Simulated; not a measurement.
# CoAu2, PBE: a self-consistent calculation at fixed positions

Program: an electronic-structure code (development build), plane waves with its own PAW datasets. The cell is a known structure type with other elements put in, then strained and with its atoms displaced. It was generated, and needn't be a real material.

## Input

Lengths are in Å, energies in eV and positions fractional. Keys for the starting density, mixing and convergence are left out.

```yaml
crystal:
  lattice:
    - [0.986358, -3.079096, 0.018322]
    - [-0.041681, 1.682179, -2.699418]
    - [5.731576, -0.069206, 0.042596]
  atoms:
    - { symbol: Co, position: [0.061078, 0.983788, 0.008151] }
    - { symbol: Au, position: [0.47902, 0.786289, 0.717984] }
    - { symbol: Au, position: [0.456609, 0.271699, 0.282775] }
kpoints:
  mp_grid: { grid: [7, 7, 4], shift: [0.0, 0.5, 0.5] }
magnetization:
  spin_polarized: false
scf:
  occupations: { method: fermi_dirac }
  lower_state_search: "off"
hamiltonian:
  pseudopotentials: { kind: paw }
  xc: pbe
basis:
  ecutwfc: 420
```

## Result

- Free energy: -31421.4454 eV per cell, -10473.8151 eV per atom (its zero depends on the PAW datasets)
- Energy extrapolated to zero smearing: -31421.3717 eV per cell
- Valence electrons: 55
- k-points at the start of the run: 98
- Spin: not polarised

Electrons near each atom are the smooth valence density's integral over a sphere (radii in Å: Co 1.39, Au 1.40). The spheres may overlap, only waves up to 11 Å⁻¹ are summed, and the values aren't ionic charges.

| Atom | Electrons |
|---|---|
| Co 1 | 17.67 |
| Au 2 | 18.11 |
| Au 3 | 18.08 |

Long-wave Fourier components of the smooth valence density, as its integral over the cell times exp(-iG·r), in electrons:

| h k l | d, Å | Re | Im |
|---|---|---|---|
| 0 0 1 | 5.361 | 8.80 | -0.77 |
| 1 0 1 | 2.750 | 13.7 | -4.48 |
| 1 -1 0 | 2.731 | 11.0 | -5.37 |
| 0 1 0 | 2.693 | 12.7 | 1.03 |
| 0 0 2 | 2.680 | -7.50 | -1.14 |
| 1 -1 1 | 2.660 | -8.85 | -13.7 |
| 1 0 0 | 2.597 | -9.00 | -8.43 |
| 0 1 1 | 2.586 | -7.98 | 4.26 |
| 1 0 2 | 2.319 | 25.8 | -1.80 |
| 0 1 -1 | 2.259 | 26.6 | -1.32 |
| 1 -1 -1 | 2.256 | 24.9 | 1.77 |
| 1 -1 2 | 2.141 | 13.8 | -3.50 |
| 0 1 2 | 2.082 | 15.1 | -0.98 |
| 1 0 -1 | 2.068 | 13.2 | -2.43 |

This state isn't known to be the ground state.
